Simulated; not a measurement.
# Ag2Cd4Ga2Se8, a composed functional: a self-consistent calculation at fixed positions

Program: an electronic-structure code (development build), plane waves with its own PAW datasets. The cell is a known structure type with other elements put in, at an estimated volume, with no exact symmetry. It was generated, and needn't be a real material.

## Input

Lengths are in Å, energies in eV and positions fractional. Keys for the starting density, mixing and convergence are left out.

```yaml
crystal:
  lattice:
    - [8.22620623, -0.02790708, -0.00128352]
    - [-0.02379203, 7.05287806, -0.04292307]
    - [-0.00104099, -0.04083211, 6.74036084]
  atoms:
    - { symbol: Ag, position: [0.992943, 0.350871, 0.522085] }
    - { symbol: Ag, position: [0.47209, 0.667859, 0.019002] }
    - { symbol: Cd, position: [0.243437, 0.849771, 0.526047] }
    - { symbol: Cd, position: [0.213362, 0.198722, 0.977932] }
    - { symbol: Cd, position: [0.754668, 0.774078, 0.505975] }
    - { symbol: Cd, position: [0.759355, 0.160555, 0.013274] }
    - { symbol: Ga, position: [0.50837, 0.312009, 0.51289] }
    - { symbol: Ga, position: [0.99592, 0.677653, 0.047567] }
    - { symbol: Se, position: [0.261173, 0.154777, 0.390863] }
    - { symbol: Se, position: [0.253697, 0.813792, 0.914709] }
    - { symbol: Se, position: [0.741736, 0.161031, 0.393389] }
    - { symbol: Se, position: [0.781515, 0.830234, 0.904352] }
    - { symbol: Se, position: [0.995875, 0.675795, 0.400882] }
    - { symbol: Se, position: [0.51213, 0.338698, 0.857435] }
    - { symbol: Se, position: [0.489419, 0.633129, 0.348551] }
    - { symbol: Se, position: [0.979306, 0.399354, 0.849461] }
kpoints:
  mp_grid: { grid: [3, 3, 3], shift: [0.5, 0.0, 0.5] }
magnetization:
  spin_polarized: false
scf:
  occupations: { method: fermi_dirac }
  lower_state_search: "off"
hamiltonian:
  pseudopotentials: { kind: paw }
  xc: { exchange: { rpw86: 0.85, pbe: 0.15 }, correlation: pbe }
basis:
  ecutwfc: 420
```

## Result

- Free energy: -100039.0965 eV per cell, -6252.4435 eV per atom (its zero depends on the PAW datasets)
- Energy extrapolated to zero smearing: -100039.0963 eV per cell
- Valence electrons: 272
- k-points at the start of the run: 14
- Spin: not polarised

Electrons near each atom are the smooth valence density's integral over a sphere (radii in Å: Ag 1.40, Cd 1.40, Ga 1.40, Se 1.40). The spheres may overlap, only waves up to 11 Å⁻¹ are summed, and the values aren't ionic charges.

| Atom | Electrons |
|---|---|
| Ag 1 | 18.35 |
| Ag 2 | 18.53 |
| Cd 3 | 18.91 |
| Cd 4 | 18.69 |
| Cd 5 | 18.97 |
| Cd 6 | 18.87 |
| Ga 7 | 12.22 |
| Ga 8 | 12.29 |
| Se 9 | 15.18 |
| Se 10 | 15.35 |
| Se 11 | 15.16 |
| Se 12 | 15.21 |
| Se 13 | 15.49 |
| Se 14 | 15.14 |
| Se 15 | 15.28 |
| Se 16 | 15.38 |

Long-wave Fourier components of the smooth valence density, as its integral over the cell times exp(-iG·r), in electrons:

| h k l | d, Å | Re | Im |
|---|---|---|---|
| 1 0 0 | 8.226 | 7.61 | 1.31 |
| 0 1 0 | 7.052 | -6.81 | 5.54 |
| 0 0 1 | 6.740 | -1.24 | 2.69 |
| 1 -1 0 | 5.372 | -3.04 | -2.76 |
| 1 1 0 | 5.336 | 1.87 | -4.98 |
| 1 0 -1 | 5.214 | -9.13 | -9.05 |
| 1 0 1 | 5.213 | -5.30 | 4.19 |
| 0 1 -1 | 4.902 | -7.99 | 0.88 |
| 0 1 1 | 4.843 | 9.57 | -7.24 |
| 1 -1 1 | 4.220 | 8.96 | 14.5 |
| 1 1 -1 | 4.203 | 10.9 | 11.0 |
| 1 -1 -1 | 4.183 | -1.02 | 24.2 |
| 1 1 1 | 4.165 | 15.3 | -2.22 |
| 2 0 0 | 4.113 | -11.3 | 10.1 |

This state isn't known to be the ground state.
